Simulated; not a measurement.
# Ge4Th2Ru4, r2SCAN: a self-consistent calculation at fixed positions

Program: an electronic-structure code (development build), plane waves with its own PAW datasets. The cell is strained, with displaced atoms. It was generated, and needn't be a real material.

## Input

Lengths are in Å, energies in eV and positions fractional. Keys for the starting density, mixing and convergence are left out.

```yaml
crystal:
  lattice:
    - [-2.098462, 2.15481, 5.046213]
    - [4.216653, -0.011527, 0.013405]
    - [2.075408, 6.348666, -5.006451]
  atoms:
    - { symbol: Ge, position: [0.087323, 0.393071, 0.297762] }
    - { symbol: Ge, position: [0.557456, 0.371401, 0.820973] }
    - { symbol: Ge, position: [0.368662, 0.569558, 0.22041] }
    - { symbol: Ge, position: [0.919804, 0.581554, 0.709403] }
    - { symbol: Th, position: [0.04129, 0.053755, 0.985392] }
    - { symbol: Th, position: [0.529763, 0.025008, 0.50587] }
    - { symbol: Ru, position: [0.109713, 0.204939, 0.620772] }
    - { symbol: Ru, position: [0.656883, 0.24101, 0.133726] }
    - { symbol: Ru, position: [0.332201, 0.76779, 0.834153] }
    - { symbol: Ru, position: [0.928449, 0.717662, 0.420022] }
kpoints:
  mp_grid: { grid: [4, 5, 3], shift: [0.0, 0.0, 0.5] }
magnetization:
  spin_polarized: false
scf:
  occupations: { method: fermi_dirac }
  lower_state_search: "off"
hamiltonian:
  pseudopotentials: { kind: paw }
  xc: r2scan
basis:
  ecutwfc: 500
```

## Result

- Free energy: -67263.1136 eV per cell, -6726.3114 eV per atom (its zero depends on the PAW datasets)
- Energy extrapolated to zero smearing: -67262.9796 eV per cell
- Valence electrons: 144
- k-points at the start of the run: 31
- Spin: not polarised

Electrons near each atom are the smooth valence density's integral over a sphere (radii in Å: Ge 1.40, Th 1.40, Ru 1.40). The spheres may overlap, only waves up to 11 Å⁻¹ are summed, and the values aren't ionic charges.

| Atom | Electrons |
|---|---|
| Ge 1 | 14.32 |
| Ge 2 | 13.51 |
| Ge 3 | 13.98 |
| Ge 4 | 13.92 |
| Th 5 | 8.54 |
| Th 6 | 8.54 |
| Ru 7 | 15.46 |
| Ru 8 | 15.10 |
| Ru 9 | 15.50 |
| Ru 10 | 15.27 |

Long-wave Fourier components of the smooth valence density, as the integral over the cell of the density times exp(-iG·r), in electrons:

| h k l | d, Å | Re | Im |
|---|---|---|---|
| 0 0 1 | 7.809 | -5.49 | 5.17 |
| 1 0 0 | 5.298 | 9.73 | -8.91 |
| 1 0 -1 | 5.043 | -26.0 | 0.01 |
| 1 0 1 | 3.931 | -21.0 | -0.03 |
| 0 0 2 | 3.905 | -24.5 | 2.78 |
| 0 1 0 | 3.899 | -21.7 | -7.49 |
| 1 -1 -1 | 3.881 | -25.0 | -1.65 |
| 1 -1 0 | 3.720 | -10.1 | -3.97 |
| 0 1 1 | 3.712 | -4.85 | -0.05 |
| 1 0 -2 | 3.632 | -0.34 | 12.8 |
| 0 1 -1 | 3.301 | 5.13 | -12.0 |
| 1 -1 -2 | 3.274 | 2.85 | -7.52 |
| 1 -1 1 | 3.002 | 12.6 | 2.29 |
| 0 1 2 | 2.986 | 9.27 | -5.28 |

This state isn't known to be the ground state.
